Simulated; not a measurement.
# Mg2Cl4, a composed functional: a self-consistent calculation at fixed positions

Program: an electronic-structure code (development build), plane waves with its own PAW datasets. The cell is strained, with displaced atoms. It was generated, and needn't be a real material.

## Input

Lengths are in Å, energies in eV and positions fractional. Keys for the starting density, mixing and convergence are left out.

```yaml
crystal:
  lattice:
    - [5.363851, 3.0764, 0.003565]
    - [-1.796532, 3.091265, -0.009006]
    - [0.014539, -2.069401, 5.851944]
  atoms:
    - { symbol: Mg, position: [0.9969, 0.998595, 0.995257] }
    - { symbol: Mg, position: [0.510709, 0.490124, 0.00617] }
    - { symbol: Cl, position: [0.113496, 0.370419, 0.754475] }
    - { symbol: Cl, position: [0.624894, 0.861416, 0.758294] }
    - { symbol: Cl, position: [0.369391, 0.121351, 0.250551] }
    - { symbol: Cl, position: [0.859183, 0.630843, 0.253981] }
kpoints:
  mp_grid: { grid: [2, 4, 2], shift: [0, 0, 0] }
magnetization:
  spin_polarized: false
scf:
  occupations: { method: fermi_dirac }
hamiltonian:
  pseudopotentials: { kind: paw }
  xc: { exchange: pbe, correlation: pbe, exx: { coeff: 0.223 } }
basis:
  ecutwfc: 420
```

## Result

The hybrid ran on the mesh above. Its free energy and density were then corrected to a 3×5×3 mesh, by adding the change that a PBE run showed between the two meshes.

- Free energy: -8180.8932 eV per cell, -1363.4822 eV per atom (its zero depends on the PAW datasets)
- Valence electrons: 48
- k-points at the start of the run: 12
- Spin: not polarised

Electrons near each atom are the smooth valence density's integral over a sphere (radii in Å: Mg 1.40, Cl 1.28). The spheres may overlap, only waves up to 11 Å⁻¹ are summed, and the values aren't ionic charges.

| Atom | Electrons |
|---|---|
| Mg 1 | 8.99 |
| Mg 2 | 9.01 |
| Cl 3 | 6.28 |
| Cl 4 | 6.30 |
| Cl 5 | 6.28 |
| Cl 6 | 6.29 |

Long-wave Fourier components of the smooth valence density, as its integral over the cell times exp(-iG·r), in electrons:

| h k l | d, Å | Re | Im |
|---|---|---|---|
| 1 0 0 | 6.091 | 0.02 | 1.33 |
| 0 0 1 | 5.848 | 17.7 | -0.11 |
| 1 0 -1 | 4.637 | -0.10 | -0.37 |
| 1 0 1 | 3.896 | -0.15 | 1.72 |
| 0 1 -1 | 3.424 | 0.14 | -0.53 |
| 0 1 0 | 3.414 | 0.01 | -0.06 |
| 1 -1 0 | 3.053 | 14.7 | -0.83 |
| 2 0 0 | 3.045 | 13.6 | -0.74 |
| 1 1 -1 | 3.043 | 13.7 | 0.17 |
| 1 -1 1 | 2.930 | 0.23 | -0.90 |
| 0 0 2 | 2.924 | 0.40 | 0.62 |
| 2 0 -1 | 2.915 | 0.47 | -2.42 |
| 1 1 0 | 2.909 | 0.42 | -0.90 |
| 1 0 -2 | 2.833 | 0.21 | -0.66 |

This state isn't known to be the ground state.
